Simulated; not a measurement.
# C2B4Tb2Ni4, PBE: a self-consistent calculation at fixed positions

Program: an electronic-structure code (development build), plane waves with its own PAW datasets. The cell is disordered. It was generated, and needn't be a real material.

## Input

Lengths are in Å, energies in eV and positions fractional. Keys for the starting density, mixing and convergence are left out.

```yaml
crystal:
  lattice:
    - [5.240299, -0.296806, 0.066162]
    - [1.059244, 4.492236, -0.729947]
    - [-0.423836, 0.085557, 5.881084]
  atoms:
    - { symbol: C, position: [0.636395, 0.076639, 0.76069] }
    - { symbol: C, position: [0.933033, 0.899634, 0.140947] }
    - { symbol: B, position: [0.049768, 0.317029, 0.818723] }
    - { symbol: B, position: [0.377645, 0.951623, 0.588112] }
    - { symbol: B, position: [0.210441, 0.050289, 0.996371] }
    - { symbol: B, position: [0.131405, 0.549079, 0.084169] }
    - { symbol: Tb, position: [0.984557, 0.71742, 0.578181] }
    - { symbol: Tb, position: [0.532382, 0.607069, 0.867731] }
    - { symbol: Ni, position: [0.168502, 0.176039, 0.345075] }
    - { symbol: Ni, position: [0.425146, 0.591248, 0.331582] }
    - { symbol: Ni, position: [0.573794, 0.147088, 0.1096] }
    - { symbol: Ni, position: [0.728243, 0.247081, 0.483923] }
kpoints:
  mp_grid: { grid: [4, 4, 3], shift: [0.5, 0.0, 0.0] }
magnetization:
  spin_polarized: false
scf:
  occupations: { method: fermi_dirac }
  lower_state_search: "off"
hamiltonian:
  pseudopotentials: { kind: paw }
  xc: pbe
basis:
  ecutwfc: 420
```

## Result

- Free energy: -44356.9292 eV per cell, -3696.4108 eV per atom (its zero depends on the PAW datasets)
- Energy extrapolated to zero smearing: -44356.1717 eV per cell
- Valence electrons: 130
- k-points at the start of the run: 24
- Spin: not polarised

Electrons near each atom are the smooth valence density's integral over a sphere (radii in Å: C 1.06, B 1.15, Tb 1.40, Ni 1.38). The spheres may overlap, only waves up to 11 Å⁻¹ are summed, and the values aren't ionic charges.

| Atom | Electrons |
|---|---|
| C 1 | 3.73 |
| C 2 | 3.55 |
| B 3 | 2.72 |
| B 4 | 2.85 |
| B 5 | 2.83 |
| B 6 | 2.82 |
| Tb 7 | 17.14 |
| Tb 8 | 17.19 |
| Ni 9 | 17.98 |
| Ni 10 | 17.99 |
| Ni 11 | 18.11 |
| Ni 12 | 17.93 |

Long-wave Fourier components of the smooth valence density, as its integral over the cell times exp(-iG·r), in electrons:

| h k l | d, Å | Re | Im |
|---|---|---|---|
| 0 0 1 | 5.819 | -18.6 | -17.5 |
| 1 0 0 | 5.170 | -19.5 | 4.17 |
| 0 1 0 | 4.552 | -4.60 | -10.9 |
| 1 0 -1 | 3.932 | -7.76 | -6.68 |
| 0 1 -1 | 3.880 | 26.1 | 10.5 |
| 1 0 1 | 3.801 | -36.4 | 7.84 |
| 1 1 0 | 3.731 | 21.0 | 7.65 |
| 1 1 -1 | 3.376 | -10.9 | 4.82 |
| 0 1 1 | 3.349 | -16.0 | -4.13 |
| 1 -1 0 | 3.170 | 2.19 | -0.97 |
| 1 1 1 | 2.949 | -8.39 | -2.42 |
| 0 0 2 | 2.910 | 8.07 | 12.3 |
| 1 -1 1 | 2.887 | 9.33 | -0.36 |
| 1 -1 -1 | 2.691 | -3.79 | 8.87 |

This state isn't known to be the ground state.
